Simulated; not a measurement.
# Sr3Sb4Li4, a composed functional: a self-consistent calculation at fixed positions

Program: an electronic-structure code (development build), plane waves with its own PAW datasets. The cell is strained, with displaced atoms. It was generated, and needn't be a real material.

## Input

Lengths are in Å, energies in eV and positions fractional. Keys for the starting density, mixing and convergence are left out.

```yaml
crystal:
  lattice:
    - [-0.004498, 4.808978, -0.024849]
    - [0.034581, -0.03819, 7.405277]
    - [7.820846, 2.416284, -3.678545]
  atoms:
    - { symbol: Sr, position: [0.441016, 0.966433, 0.972244] }
    - { symbol: Sb, position: [0.970973, 0.318496, 0.018705] }
    - { symbol: Sb, position: [0.886039, 0.681325, 0.007959] }
    - { symbol: Sb, position: [0.245401, 0.23403, 0.414444] }
    - { symbol: Sb, position: [0.69432, 0.756652, 0.575036] }
    - { symbol: Sr, position: [0.364717, 0.654111, 0.257749] }
    - { symbol: Sr, position: [0.624356, 0.336952, 0.728489] }
    - { symbol: Li, position: [0.804022, 0.395561, 0.383912] }
    - { symbol: Li, position: [0.141646, 0.068151, 0.616914] }
    - { symbol: Li, position: [0.861296, 0.005868, 0.342661] }
    - { symbol: Li, position: [0.17003, 0.621972, 0.676298] }
kpoints:
  mp_grid: { grid: [4, 3, 3], shift: [0.0, 0.0, 0.0] }
magnetization:
  spin_polarized: false
scf:
  occupations: { method: gaussian, width: 0.0388 }
  lower_state_search: "off"
hamiltonian:
  pseudopotentials: { kind: paw }
  xc: { exchange: { pbe: 0.4, rpw86: 0.6 }, correlation: lda }
basis:
  ecutwfc: 420
```

## Result

- Free energy: -37960.9907 eV per cell, -3450.9992 eV per atom (its zero depends on the PAW datasets)
- Energy extrapolated to zero smearing: -37960.9907 eV per cell
- Valence electrons: 102
- k-points at the start of the run: 19
- Spin: not polarised

Electrons near each atom are the smooth valence density's integral over a sphere (radii in Å: Sr 1.40, Sb 1.40, Li 1.40). The spheres may overlap, only waves up to 11 Å⁻¹ are summed, and the values aren't ionic charges.

| Atom | Electrons |
|---|---|
| Sr 1 | 8.07 |
| Sb 2 | 13.28 |
| Sb 3 | 13.38 |
| Sb 4 | 13.37 |
| Sb 5 | 13.32 |
| Sr 6 | 8.09 |
| Sr 7 | 8.07 |
| Li 8 | 2.91 |
| Li 9 | 2.72 |
| Li 10 | 2.72 |
| Li 11 | 2.72 |

Long-wave Fourier components of the smooth valence density, as its integral over the cell times exp(-iG·r), in electrons:

| h k l | d, Å | Re | Im |
|---|---|---|---|
| 0 0 1 | 7.840 | 3.36 | -1.50 |
| 0 1 0 | 6.720 | -9.13 | 0.58 |
| 0 1 -1 | 6.672 | -2.46 | 1.64 |
| 1 0 0 | 4.600 | 5.92 | 6.51 |
| 1 0 1 | 4.595 | 1.35 | 1.95 |
| 0 1 1 | 4.289 | -7.75 | 3.64 |
| 0 1 -2 | 4.252 | -12.9 | -2.80 |
| 1 -1 1 | 4.052 | -16.6 | -6.70 |
| 1 1 0 | 4.014 | -24.2 | -14.1 |
| 0 0 2 | 3.920 | 25.1 | -1.51 |
| 0 2 -1 | 3.702 | 15.1 | 2.67 |
| 1 -1 0 | 3.610 | 8.11 | 1.05 |
| 1 -1 2 | 3.590 | 8.15 | -1.98 |
| 1 1 1 | 3.578 | -3.89 | -3.84 |

This state isn't known to be the ground state.
